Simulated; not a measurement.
# CsIn2, PBE: a self-consistent calculation at fixed positions

Program: an electronic-structure code (development build), plane waves with its own PAW datasets. The cell is a known structure type with other elements put in, at an estimated volume. It was generated, and needn't be a real material.

## Input

Lengths are in Å, energies in eV and positions fractional. Keys for the starting density, mixing and convergence are left out.

```yaml
crystal:
  lattice:
    - [0.0, 3.538679, 3.538679]
    - [3.538679, 0.0, 3.538679]
    - [3.538679, 3.538679, 0.0]
  atoms:
    - { symbol: Cs, position: [0.0, 0.0, 0.0] }
    - { symbol: In, position: [0.25, 0.25, 0.25] }
    - { symbol: In, position: [0.75, 0.75, 0.75] }
kpoints:
  mp_grid: { grid: [5, 5, 5], shift: [0.0, 0.0, 0.0] }
magnetization:
  spin_polarized: false
scf:
  occupations: { method: fermi_dirac }
  lower_state_search: "off"
hamiltonian:
  pseudopotentials: { kind: paw }
  xc: pbe
basis:
  ecutwfc: 420
```

## Result

- Free energy: -16863.0241 eV per cell, -5621.0080 eV per atom (its zero depends on the PAW datasets)
- Energy extrapolated to zero smearing: -16862.9929 eV per cell
- Valence electrons: 35
- k-points at the start of the run: 10
- Spin: not polarised

Electrons near each atom are the smooth valence density's integral over a sphere (radii in Å: Cs 1.40, In 1.40). The spheres may overlap, only waves up to 11 Å⁻¹ are summed, and the values aren't ionic charges.

| Atom | Electrons |
|---|---|
| Cs 1 | 6.91 |
| In 2 | 11.48 |
| In 3 | 11.48 |

Long-wave Fourier components of the smooth valence density, as its integral over the cell times exp(-iG·r), in electrons:

| h k l | d, Å | Re | Im |
|---|---|---|---|
| 0 0 1 | 4.086 | 4.72 | 0.00 |
| 0 1 0 | 4.086 | 4.72 | 0.00 |
| 1 0 0 | 4.086 | 4.72 | 0.00 |
| 1 1 1 | 4.086 | 4.72 | 0.00 |
| 0 1 1 | 3.539 | -13.2 | 0.00 |
| 1 0 1 | 3.539 | -13.2 | 0.00 |
| 1 1 0 | 3.539 | -13.2 | 0.00 |
| 0 1 -1 | 2.502 | 14.4 | 0.00 |
| 1 0 -1 | 2.502 | 14.4 | 0.00 |
| 1 1 2 | 2.502 | 14.4 | 0.00 |
| 1 2 1 | 2.502 | 14.4 | 0.00 |
| 1 -1 0 | 2.502 | 14.4 | 0.00 |
| 2 1 1 | 2.502 | 14.4 | 0.00 |
| 0 1 2 | 2.134 | 0.91 | 0.00 |

This state isn't known to be the ground state.
